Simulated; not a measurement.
# HoO3Co, r2SCAN: a self-consistent calculation at fixed positions

Program: an electronic-structure code (development build), plane waves with its own PAW datasets. The cell is a known structure type with other elements put in, at an estimated volume. It was generated, and needn't be a real material.

## Input

Lengths are in Å, energies in eV and positions fractional. Keys for the starting density, mixing and convergence are left out.

```yaml
crystal:
  lattice:
    - [3.725701, 0.0, 0.0]
    - [0.0, 3.725701, 0.0]
    - [0.0, 0.0, 3.725701]
  atoms:
    - { symbol: Ho, position: [0.0, 0.0, 0.0] }
    - { symbol: O, position: [0.5, 0.5, 0.0] }
    - { symbol: O, position: [0.0, 0.5, 0.5] }
    - { symbol: O, position: [0.5, 0.0, 0.5] }
    - { symbol: Co, position: [0.5, 0.5, 0.5] }
kpoints:
  mp_grid: { grid: [5, 5, 5], shift: [0.0, 0.0, 0.0] }
magnetization:
  spin_polarized: false
scf:
  occupations: { method: fermi_dirac }
  lower_state_search: "off"
hamiltonian:
  pseudopotentials: { kind: paw }
  xc: r2scan
basis:
  ecutwfc: 500
```

## Result

- Free energy: -18168.6100 eV per cell, -3633.7220 eV per atom (its zero depends on the PAW datasets)
- Energy extrapolated to zero smearing: -18168.4248 eV per cell
- Valence electrons: 56
- k-points at the start of the run: 10
- Spin: not polarised

Electrons near each atom are the smooth valence density's integral over a sphere (radii in Å: Ho 1.40, O 0.95, Co 1.39). The spheres may overlap, only waves up to 11 Å⁻¹ are summed, and the values aren't ionic charges.

| Atom | Electrons |
|---|---|
| Ho 1 | 18.76 |
| O 2 | 5.77 |
| O 3 | 5.77 |
| O 4 | 5.77 |
| Co 5 | 18.37 |

Long-wave Fourier components of the smooth valence density, as its integral over the cell times exp(-iG·r), in electrons:

| h k l | d, Å | Re | Im |
|---|---|---|---|
| 0 0 1 | 3.726 | -3.33 | 0.00 |
| 0 1 0 | 3.726 | -3.33 | 0.00 |
| 1 0 0 | 3.726 | -3.33 | 0.00 |
| 0 1 1 | 2.635 | 19.7 | 0.00 |
| 0 1 -1 | 2.635 | 19.7 | 0.00 |
| 1 0 1 | 2.635 | 19.7 | 0.00 |
| 1 0 -1 | 2.635 | 19.7 | 0.00 |
| 1 1 0 | 2.635 | 19.7 | 0.00 |
| 1 -1 0 | 2.635 | 19.7 | 0.00 |
| 1 1 1 | 2.151 | 10.1 | 0.00 |
| 1 1 -1 | 2.151 | 10.1 | 0.00 |
| 1 -1 1 | 2.151 | 10.1 | 0.00 |
| 1 -1 -1 | 2.151 | 10.1 | 0.00 |
| 0 0 2 | 1.863 | 25.6 | 0.00 |

A later search on this cell and these settings reached a state 18 meV per atom lower, so the state above isn't the ground state.
